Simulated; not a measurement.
# Tl3Nd3Pd3, PBE: a self-consistent calculation at fixed positions

Program: an electronic-structure code (development build), plane waves with its own PAW datasets. The cell is a known structure type with other elements put in, then strained and with its atoms displaced. It was generated, and needn't be a real material.

## Input

Lengths are in Å, energies in eV and positions fractional. Keys for the starting density, mixing and convergence are left out.

```yaml
crystal:
  lattice:
    - [8.15923, -0.046396, 0.079614]
    - [-4.119795, 6.894072, -0.082519]
    - [0.038168, -0.023644, 3.864994]
  atoms:
    - { symbol: Tl, position: [0.254971, 0.014613, 0.973791] }
    - { symbol: Tl, position: [0.770768, 0.769762, 0.025608] }
    - { symbol: Tl, position: [0.979642, 0.239979, 0.998834] }
    - { symbol: Nd, position: [0.559302, 0.973593, 0.493951] }
    - { symbol: Nd, position: [0.373072, 0.394758, 0.481174] }
    - { symbol: Nd, position: [0.02582, 0.618776, 0.476527] }
    - { symbol: Pd, position: [0.35356, 0.682568, 0.95198] }
    - { symbol: Pd, position: [0.651645, 0.311927, 0.028961] }
    - { symbol: Pd, position: [0.968546, 0.014354, 0.57111] }
kpoints:
  mp_grid: { grid: [3, 3, 5], shift: [0.0, 0.0, 0.5] }
magnetization:
  spin_polarized: false
scf:
  occupations: { method: fermi_dirac }
  lower_state_search: "off"
hamiltonian:
  pseudopotentials: { kind: paw }
  xc: pbe
basis:
  ecutwfc: 420
```

## Result

- Free energy: -77243.1238 eV per cell, -8582.5693 eV per atom (its zero depends on the PAW datasets)
- Energy extrapolated to zero smearing: -77242.1703 eV per cell
- Valence electrons: 135
- k-points at the start of the run: 23
- Spin: not polarised

Electrons near each atom are the smooth valence density's integral over a sphere (radii in Å: Tl 1.40, Nd 1.40, Pd 1.40). The spheres may overlap, only waves up to 11 Å⁻¹ are summed, and the values aren't ionic charges.

| Atom | Electrons |
|---|---|
| Tl 1 | 11.42 |
| Tl 2 | 11.44 |
| Tl 3 | 11.52 |
| Nd 4 | 11.59 |
| Nd 5 | 11.50 |
| Nd 6 | 11.49 |
| Pd 7 | 17.34 |
| Pd 8 | 17.18 |
| Pd 9 | 17.58 |

Long-wave Fourier components of the smooth valence density, as its integral over the cell times exp(-iG·r), in electrons:

| h k l | d, Å | Re | Im |
|---|---|---|---|
| 1 -1 0 | 7.050 | 2.14 | 6.34 |
| 1 0 0 | 6.980 | 1.39 | -1.14 |
| 0 1 0 | 6.870 | 10.5 | -0.11 |
| 2 -1 0 | 4.079 | 23.1 | 4.88 |
| 1 -2 0 | 4.013 | 22.1 | 4.67 |
| 1 1 0 | 3.974 | 20.1 | 3.55 |
| 0 0 1 | 3.864 | 14.7 | 5.06 |
| 2 -2 0 | 3.525 | 4.54 | 8.26 |
| 2 0 0 | 3.490 | 9.07 | 9.83 |
| 0 2 0 | 3.435 | -3.19 | -1.12 |
| 1 -1 1 | 3.422 | -16.7 | -0.08 |
| 1 0 1 | 3.396 | -6.92 | 7.16 |
| 0 1 -1 | 3.386 | -4.79 | -9.22 |
| 1 0 -1 | 3.366 | -18.1 | -1.08 |

This state isn't known to be the ground state.
